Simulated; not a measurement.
# P2Cs2H4O8, r2SCAN: a self-consistent calculation at fixed positions

Program: an electronic-structure code (development build), plane waves with its own PAW datasets. The cell is a known structure type with other elements put in, at an estimated volume, with no exact symmetry. It was generated, and needn't be a real material.

## Input

Lengths are in Å, energies in eV and positions fractional. Keys for the starting density, mixing and convergence are left out.

```yaml
crystal:
  lattice:
    - [6.2772882, 0.01132917, 4.38943157]
    - [0.0081185, 6.3015584, 0.00443712]
    - [-1.7131688, 0.00118832, 4.52838554]
  atoms:
    - { symbol: P, position: [0.242565, 0.759507, 0.273922] }
    - { symbol: P, position: [0.751831, 0.262284, 0.703551] }
    - { symbol: Cs, position: [0.252261, 0.229844, 0.782344] }
    - { symbol: Cs, position: [0.733735, 0.748921, 0.214472] }
    - { symbol: H, position: [0.418745, 0.751063, 0.771837] }
    - { symbol: H, position: [0.583473, 0.224611, 0.201869] }
    - { symbol: O, position: [0.403079, 0.750651, 0.995227] }
    - { symbol: O, position: [0.594688, 0.246801, 0.02817] }
    - { symbol: O, position: [0.335852, 0.743343, 0.536021] }
    - { symbol: O, position: [0.663147, 0.251894, 0.465291] }
    - { symbol: H, position: [0.99502, 0.490699, 0.477965] }
    - { symbol: H, position: [0.005968, 0.001643, 0.506755] }
    - { symbol: O, position: [0.135622, 0.535844, 0.27296] }
    - { symbol: O, position: [0.872774, 0.057741, 0.698889] }
    - { symbol: O, position: [0.859874, 0.457167, 0.739952] }
    - { symbol: O, position: [0.129839, 0.951646, 0.296295] }
kpoints:
  mp_grid: { grid: [3, 3, 4], shift: [0.0, 0.0, 0.0] }
magnetization:
  spin_polarized: false
scf:
  occupations: { method: fermi_dirac, width: 0.0151 }
  lower_state_search: "off"
hamiltonian:
  pseudopotentials: { kind: paw }
  xc: r2scan
basis:
  ecutwfc: 500
```

## Result

- Free energy: -17509.7257 eV per cell, -1094.3579 eV per atom (its zero depends on the PAW datasets)
- Energy extrapolated to zero smearing: -17509.7257 eV per cell
- Valence electrons: 80
- k-points at the start of the run: 19
- Spin: not polarised

Electrons near each atom are the smooth valence density's integral over a sphere (radii in Å: P 1.39, Cs 1.40, H 0.66, O 0.95). The spheres may overlap, only waves up to 11 Å⁻¹ are summed, and the values aren't ionic charges.

| Atom | Electrons |
|---|---|
| P 1 | 9.06 |
| P 2 | 9.15 |
| Cs 3 | 6.70 |
| Cs 4 | 6.70 |
| H 5 | 0.85 |
| H 6 | 1.48 |
| O 7 | 5.99 |
| O 8 | 6.08 |
| O 9 | 5.85 |
| O 10 | 5.97 |
| H 11 | 0.57 |
| H 12 | 0.72 |
| O 13 | 5.82 |
| O 14 | 5.92 |
| O 15 | 5.92 |
| O 16 | 6.02 |

Long-wave Fourier components of the smooth valence density, as its integral over the cell times exp(-iG·r), in electrons:

| h k l | d, Å | Re | Im |
|---|---|---|---|
| 1 0 0 | 7.424 | -0.47 | -0.05 |
| 0 1 0 | 6.301 | 0.38 | -0.60 |
| 1 1 0 | 4.811 | 15.9 | -1.79 |
| 1 -1 0 | 4.797 | -15.4 | -0.40 |
| 0 0 1 | 4.693 | -4.22 | -0.84 |
| 1 0 1 | 4.498 | -15.3 | 0.86 |
| 0 1 -1 | 3.764 | -15.3 | 0.24 |
| 0 1 1 | 3.763 | 12.7 | 0.58 |
| 2 0 0 | 3.712 | -14.3 | -0.89 |
| 1 1 1 | 3.664 | -0.21 | -0.21 |
| 1 -1 1 | 3.658 | -0.29 | -0.18 |
| 1 0 -1 | 3.588 | 0.08 | -0.85 |
| 2 0 1 | 3.338 | -16.7 | -0.37 |
| 2 1 0 | 3.203 | -10.9 | -0.43 |

This state isn't known to be the ground state.
